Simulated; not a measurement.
# CrSe2Li, PBE: a self-consistent calculation at fixed positions

Program: an electronic-structure code (development build), plane waves with its own PAW datasets. The cell is a known structure type with other elements put in, at an estimated volume. It was generated, and needn't be a real material.

## Input

Lengths are in Å, energies in eV and positions fractional. Keys for the starting density, mixing and convergence are left out.

```yaml
crystal:
  lattice:
    - [1.826319, 3.163273, 0.0]
    - [-1.826319, 3.163273, 0.0]
    - [0.0, 0.0, 6.362524]
  atoms:
    - { symbol: Cr, position: [0.0, 0.0, 0.0] }
    - { symbol: Se, position: [0.3333, 0.3334, 0.2247] }
    - { symbol: Se, position: [0.6667, 0.6666, 0.7753] }
    - { symbol: Li, position: [0.0, 0.0, 0.5] }
kpoints:
  mp_grid: { grid: [6, 6, 3], shift: [0.0, 0.0, 0.0] }
magnetization:
  spin_polarized: false
scf:
  occupations: { method: fermi_dirac, width: 0.0841 }
  lower_state_search: "off"
hamiltonian:
  pseudopotentials: { kind: paw }
  xc: pbe
basis:
  ecutwfc: 420
```

## Result

- Free energy: -14522.7805 eV per cell, -3630.6951 eV per atom (its zero depends on the PAW datasets)
- Energy extrapolated to zero smearing: -14522.7008 eV per cell
- Valence electrons: 49
- k-points at the start of the run: 34
- Spin: not polarised

Electrons near each atom are the smooth valence density's integral over a sphere (radii in Å: Cr 1.40, Se 1.40, Li 1.40). The spheres may overlap, only waves up to 11 Å⁻¹ are summed, and the values aren't ionic charges.

| Atom | Electrons |
|---|---|
| Cr 1 | 13.30 |
| Se 2 | 15.07 |
| Se 3 | 15.07 |
| Li 4 | 2.62 |

Long-wave Fourier components of the smooth valence density, as its integral over the cell times exp(-iG·r), in electrons:

| h k l | d, Å | Re | Im |
|---|---|---|---|
| 0 0 1 | 6.362 | 14.6 | 0.00 |
| 0 0 2 | 3.181 | -9.95 | 0.00 |
| 0 1 0 | 3.163 | 0.29 | 0.00 |
| 1 0 0 | 3.163 | 0.31 | 0.00 |
| 1 1 0 | 3.163 | 0.31 | 0.00 |
| 0 1 1 | 2.833 | -12.3 | 0.00 |
| 0 1 -1 | 2.833 | 23.5 | 0.00 |
| 1 0 1 | 2.833 | -12.3 | 0.00 |
| 1 0 -1 | 2.833 | 23.5 | 0.00 |
| 1 1 1 | 2.833 | 23.5 | 0.00 |
| 1 1 -1 | 2.833 | -12.3 | 0.00 |
| 0 1 2 | 2.243 | 12.5 | 0.00 |
| 0 1 -2 | 2.243 | 21.8 | 0.00 |
| 1 0 2 | 2.243 | 12.5 | 0.00 |

This state isn't known to be the ground state.
